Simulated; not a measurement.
# Ni2S2Tl, PBE with spin-orbit coupling: a self-consistent calculation at fixed positions

Program: an electronic-structure code (development build), plane waves with its own PAW datasets. The cell is strained, with displaced atoms. It was generated, and needn't be a real material.

## Input

Lengths are in Å, energies in eV and positions fractional. Keys for the starting density, mixing and convergence are left out.

```yaml
crystal:
  lattice:
    - [-0.014145, 3.812753, -0.01878]
    - [3.885491, -0.014145, 0.037508]
    - [1.872516, 1.930926, -6.604455]
  atoms:
    - { symbol: Ni, position: [0.748793, 0.246422, 0.510858], spin: 2, spin_axis: [0.26258, 0.27077, -0.92614] }
    - { symbol: Ni, position: [0.254243, 0.73459, 0.491835], spin: 2, spin_axis: [0.26258, 0.27077, -0.92614] }
    - { symbol: S, position: [0.347223, 0.358084, 0.271811] }
    - { symbol: S, position: [0.634541, 0.627684, 0.725305] }
    - { symbol: Tl, position: [0.99439, 0.014121, 0.009332] }
kpoints:
  mp_grid: { grid: [5, 5, 3], shift: [0.5, 0.0, 0.5] }
magnetization:
  noncollinear: true
  spin_orbit: true
scf:
  occupations: { method: fermi_dirac }
hamiltonian:
  pseudopotentials: { kind: paw_fr }
  xc: pbe
basis:
  ecutwfc: 420
```

## Result

- Free energy: -24965.0165 eV per cell, -4993.0033 eV per atom (its zero depends on the PAW datasets)
- Energy extrapolated to zero smearing: -24964.9250 eV per cell
- Valence electrons: 61
- k-points at the start of the run: 75
- Spin: spinor wavefunctions
- Total spin moment of the cell: about (0.7, 0.0, -2.1) μB

Electrons near each atom are the smooth valence density's integral over a sphere (radii in Å: Ni 1.38, S 1.32, Tl 1.40). The spheres may overlap, only waves up to 11 Å⁻¹ are summed, and the values aren't ionic charges. The spin moments are the program's own, under a smooth weight round each atom that overlaps its neighbours', so an atom can show some of a neighbour's spin and they needn't add up to the total.

| Atom | Electrons | Spin moment (x, y, z), μB |
|---|---|---|
| Ni 1 | 17.48 | 0.27, -0.01, -0.80 |
| Ni 2 | 17.47 | 0.28, -0.01, -0.81 |
| S 3 | 5.28 | 0.06, 0.00, -0.17 |
| S 4 | 5.28 | 0.06, 0.00, -0.17 |
| Tl 5 | 11.17 | 0.01, 0.00, -0.01 |

Long-wave Fourier components of the smooth valence density, as its integral over the cell times exp(-iG·r), in electrons:

| h k l | d, Å | Re | Im |
|---|---|---|---|
| 0 0 1 | 6.613 | -23.9 | -0.38 |
| 0 1 0 | 3.747 | 2.59 | -1.02 |
| 0 1 1 | 3.708 | 6.64 | -1.31 |
| 1 0 1 | 3.673 | 2.30 | -0.48 |
| 1 0 0 | 3.654 | 3.52 | 0.05 |
| 0 0 2 | 3.306 | 29.8 | -1.47 |
| 0 1 -1 | 2.943 | 10.3 | -0.09 |
| 1 0 2 | 2.897 | 13.3 | -0.31 |
| 0 1 2 | 2.887 | 6.38 | -1.26 |
| 1 0 -1 | 2.870 | 12.7 | 0.81 |
| 1 -1 0 | 2.731 | -15.3 | 2.61 |
| 1 1 1 | 2.711 | -15.3 | -1.27 |
| 1 -1 1 | 2.542 | 30.1 | -1.57 |
| 1 1 0 | 2.514 | 29.6 | 0.87 |

This state isn't known to be the ground state.
